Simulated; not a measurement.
# Ir4Pb2Pd4, r2SCAN: a self-consistent calculation at fixed positions

Program: an electronic-structure code (development build), plane waves with its own PAW datasets. The cell is a known structure type with other elements put in, at an estimated volume. It was generated, and needn't be a real material.

## Input

Lengths are in Å, energies in eV and positions fractional. Keys for the starting density, mixing and convergence are left out.

```yaml
crystal:
  lattice:
    - [7.251958, 0.0, 0.0]
    - [0.0, 7.251958, 0.0]
    - [0.0, 0.0, 3.406809]
  atoms:
    - { symbol: Ir, position: [0.1727, 0.6727, 0.5] }
    - { symbol: Ir, position: [0.3273, 0.1727, 0.5] }
    - { symbol: Ir, position: [0.8273, 0.3273, 0.5] }
    - { symbol: Ir, position: [0.6727, 0.8273, 0.5] }
    - { symbol: Pb, position: [0.0, 0.0, 0.0] }
    - { symbol: Pb, position: [0.5, 0.5, 0.0] }
    - { symbol: Pd, position: [0.3749, 0.8749, 0.0] }
    - { symbol: Pd, position: [0.1251, 0.3749, 0.0] }
    - { symbol: Pd, position: [0.6251, 0.1251, 0.0] }
    - { symbol: Pd, position: [0.8749, 0.6251, 0.0] }
kpoints:
  mp_grid: { grid: [3, 3, 5], shift: [0.0, 0.0, 0.0] }
magnetization:
  spin_polarized: false
scf:
  occupations: { method: fermi_dirac }
  lower_state_search: "off"
hamiltonian:
  pseudopotentials: { kind: paw }
  xc: r2scan
basis:
  ecutwfc: 500
```

## Result

- Free energy: -99573.4559 eV per cell, -9957.3456 eV per atom (its zero depends on the PAW datasets)
- Energy extrapolated to zero smearing: -99573.2129 eV per cell
- Valence electrons: 168
- k-points at the start of the run: 9
- Spin: not polarised

Electrons near each atom are the smooth valence density's integral over a sphere (radii in Å: Ir 1.40, Pb 1.40, Pd 1.40). The spheres may overlap, only waves up to 11 Å⁻¹ are summed, and the values aren't ionic charges.

| Atom | Electrons |
|---|---|
| Ir 1 | 15.78 |
| Ir 2 | 15.78 |
| Ir 3 | 15.78 |
| Ir 4 | 15.78 |
| Pb 5 | 12.01 |
| Pb 6 | 12.01 |
| Pd 7 | 17.44 |
| Pd 8 | 17.44 |
| Pd 9 | 17.44 |
| Pd 10 | 17.44 |

Long-wave Fourier components of the smooth valence density, as its integral over the cell times exp(-iG·r), in electrons:

| h k l | d, Å | Re | Im |
|---|---|---|---|
| 1 1 0 | 5.128 | -21.0 | 0.00 |
| 1 -1 0 | 5.128 | -21.0 | 0.00 |
| 0 2 0 | 3.626 | -8.78 | 0.00 |
| 2 0 0 | 3.626 | -8.78 | 0.00 |
| 0 0 1 | 3.407 | 23.2 | 0.00 |
| 1 2 0 | 3.243 | 3.63 | 0.00 |
| 1 -2 0 | 3.243 | -3.63 | 0.00 |
| 2 1 0 | 3.243 | -3.63 | 0.00 |
| 2 -1 0 | 3.243 | 3.63 | 0.00 |
| 1 1 1 | 2.838 | 0.13 | 0.00 |
| 1 1 -1 | 2.838 | 0.13 | 0.00 |
| 1 -1 1 | 2.838 | 0.13 | 0.00 |
| 1 -1 -1 | 2.838 | 0.13 | 0.00 |
| 2 2 0 | 2.564 | 22.9 | 0.00 |

This state isn't known to be the ground state.
